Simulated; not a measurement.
# Ba2CaTeO6, RPBE: a self-consistent calculation at fixed positions

Program: an electronic-structure code (development build), plane waves with its own PAW datasets. The cell matches entry 2311579 of the Crystallography Open Database, at 1.005 times its volume per atom.

## Input

Lengths are in Å, energies in eV and positions fractional. Keys for the starting density, mixing and convergence are left out.

```yaml
crystal:
  lattice:
    - [0.0, 4.1842325, 4.1842325]
    - [4.1842325, 0.0, 4.1842325]
    - [4.1842325, 4.1842325, 0.0]
  atoms:
    - { symbol: Ba, position: [0.25, 0.25, 0.25] }
    - { symbol: Ba, position: [0.75, 0.75, 0.75] }
    - { symbol: Ca, position: [0.0, 0.0, 0.0] }
    - { symbol: Te, position: [0.5, 0.5, 0.5] }
    - { symbol: O, position: [0.731, 0.269, 0.269] }
    - { symbol: O, position: [0.269, 0.731, 0.269] }
    - { symbol: O, position: [0.269, 0.731, 0.731] }
    - { symbol: O, position: [0.731, 0.269, 0.731] }
    - { symbol: O, position: [0.269, 0.269, 0.731] }
    - { symbol: O, position: [0.731, 0.731, 0.269] }
kpoints:
  mp_grid: { grid: [4, 4, 4], shift: [0.0, 0.0, 0.0] }
magnetization:
  spin_polarized: false
scf:
  occupations: { method: tetrahedron }
  lower_state_search: "off"
hamiltonian:
  pseudopotentials: { kind: paw }
  xc: rpbe
basis:
  ecutwfc: 420
```

## Result

- Free energy: -24151.5459 eV per cell, -2415.1546 eV per atom (its zero depends on the PAW datasets)
- Valence electrons: 82
- k-points at the start of the run: 8
- Spin: not polarised

Electrons near each atom are the smooth valence density's integral over a sphere (radii in Å: Ba 1.40, Ca 1.40, Te 1.40, O 0.95). The spheres may overlap, only waves up to 11 Å⁻¹ are summed, and the values aren't ionic charges.

| Atom | Electrons |
|---|---|
| Ba 1 | 7.38 |
| Ba 2 | 7.38 |
| Ca 3 | 8.82 |
| Te 4 | 15.35 |
| O 5 | 5.75 |
| O 6 | 5.75 |
| O 7 | 5.75 |
| O 8 | 5.75 |
| O 9 | 5.75 |
| O 10 | 5.75 |

Long-wave Fourier components of the smooth valence density, as its integral over the cell times exp(-iG·r), in electrons:

| h k l | d, Å | Re | Im |
|---|---|---|---|
| 0 0 1 | 4.832 | -8.60 | 0.00 |
| 0 1 0 | 4.832 | -8.60 | 0.00 |
| 1 0 0 | 4.832 | -8.60 | 0.00 |
| 1 1 1 | 4.832 | -8.60 | 0.00 |
| 0 1 1 | 4.184 | 18.5 | 0.00 |
| 1 0 1 | 4.184 | 18.5 | 0.00 |
| 1 1 0 | 4.184 | 18.5 | 0.00 |
| 0 1 -1 | 2.959 | 12.8 | 0.00 |
| 1 0 -1 | 2.959 | 12.8 | 0.00 |
| 1 1 2 | 2.959 | 12.8 | 0.00 |
| 1 2 1 | 2.959 | 12.8 | 0.00 |
| 1 -1 0 | 2.959 | 12.8 | 0.00 |
| 2 1 1 | 2.959 | 12.8 | 0.00 |
| 0 1 2 | 2.523 | -2.08 | 0.00 |

This state isn't known to be the ground state.
